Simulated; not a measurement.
# Ba2Sb4O12, a composed functional: a self-consistent calculation at fixed positions

Program: an electronic-structure code (development build), plane waves with its own PAW datasets. The cell is a slab in vacuum. It was generated, and needn't be a real material.

## Input

Lengths are in Å, energies in eV and positions fractional. Keys for the starting density, mixing and convergence are left out.

```yaml
crystal:
  lattice:
    - [5.814822, 0.0, 0.0]
    - [0.002404, -9.272035, 0.0]
    - [0.0, 0.0, 21.8616422]
  atoms:
    - { symbol: Ba, position: [0.988626, 0.430731, 0.48010031] }
    - { symbol: Ba, position: [0.040539, 0.957725, 0.61007003] }
    - { symbol: Sb, position: [0.485016, 0.810419, 0.47858908] }
    - { symbol: Sb, position: [0.524652, 0.268293, 0.60605368] }
    - { symbol: Sb, position: [0.497638, 0.094171, 0.49675965] }
    - { symbol: Sb, position: [0.507247, 0.615764, 0.61119115] }
    - { symbol: O, position: [0.305933, 0.961881, 0.45893751] }
    - { symbol: O, position: [0.338563, 0.465151, 0.58153596] }
    - { symbol: O, position: [0.291044, 0.606293, 0.44476642] }
    - { symbol: O, position: [0.297757, 0.116674, 0.56416388] }
    - { symbol: O, position: [0.339382, 0.259652, 0.43786257] }
    - { symbol: O, position: [0.325268, 0.749851, 0.55711383] }
    - { symbol: O, position: [0.662684, 0.751124, 0.40274939] }
    - { symbol: O, position: [0.697543, 0.242559, 0.53278519] }
    - { symbol: O, position: [0.6649, 0.433272, 0.38880885] }
    - { symbol: O, position: [0.665244, 0.962502, 0.50565691] }
    - { symbol: O, position: [0.701959, 0.144961, 0.39115582] }
    - { symbol: O, position: [0.704907, 0.626078, 0.53558763] }
kpoints:
  mp_grid: { grid: [3, 2, 1], shift: [0.5, 0.5, 0.0] }
magnetization:
  spin_polarized: false
scf:
  occupations: { method: fermi_dirac }
  lower_state_search: "off"
hamiltonian:
  pseudopotentials: { kind: paw }
  xc: { exchange: { rpw86: 0.52, b88: 0.48 }, correlation: pbesol }
efield:
  axis: 3
  dipole_correction: true
basis:
  ecutwfc: 420
```

## Result

- Free energy: -44965.7915 eV per cell, -2498.0995 eV per atom (its zero depends on the PAW datasets)
- Energy extrapolated to zero smearing: -44965.4288 eV per cell
- Valence electrons: 152
- k-points at the start of the run: 3
- Spin: not polarised

Electrons near each atom are the smooth valence density's integral over a sphere (radii in Å: Ba 1.40, Sb 1.40, O 0.95). The spheres may overlap, only waves up to 11 Å⁻¹ are summed, and the values aren't ionic charges.

| Atom | Electrons |
|---|---|
| Ba 1 | 7.34 |
| Ba 2 | 7.34 |
| Sb 3 | 14.02 |
| Sb 4 | 13.31 |
| Sb 5 | 15.25 |
| Sb 6 | 13.66 |
| O 7 | 5.92 |
| O 8 | 5.73 |
| O 9 | 5.35 |
| O 10 | 5.82 |
| O 11 | 5.35 |
| O 12 | 5.71 |
| O 13 | 5.36 |
| O 14 | 5.79 |
| O 15 | 5.11 |
| O 16 | 6.22 |
| O 17 | 5.14 |
| O 18 | 5.59 |

Long-wave Fourier components of the smooth valence density, as its integral over the cell times exp(-iG·r), in electrons:

| h k l | d, Å | Re | Im |
|---|---|---|---|
| 0 0 1 | 21.862 | -134 | 14.2 |
| 0 0 2 | 10.931 | 90.1 | -20.2 |
| 0 1 0 | 9.272 | 4.29 | -2.37 |
| 0 1 1 | 8.536 | -5.32 | -1.58 |
| 0 1 -1 | 8.536 | -7.07 | 4.15 |
| 0 0 3 | 7.287 | -38.8 | 15.5 |
| 0 1 2 | 7.071 | 8.81 | 6.30 |
| 0 1 -2 | 7.071 | 13.4 | -3.38 |
| 1 0 0 | 5.815 | -63.1 | -0.38 |
| 0 1 3 | 5.729 | -12.7 | -9.76 |
| 0 1 -3 | 5.729 | -20.9 | 0.72 |
| 1 0 1 | 5.619 | 63.1 | -5.88 |
| 1 0 -1 | 5.619 | 48.5 | 9.32 |
| 0 0 4 | 5.465 | -0.04 | -3.78 |

This state isn't known to be the ground state.
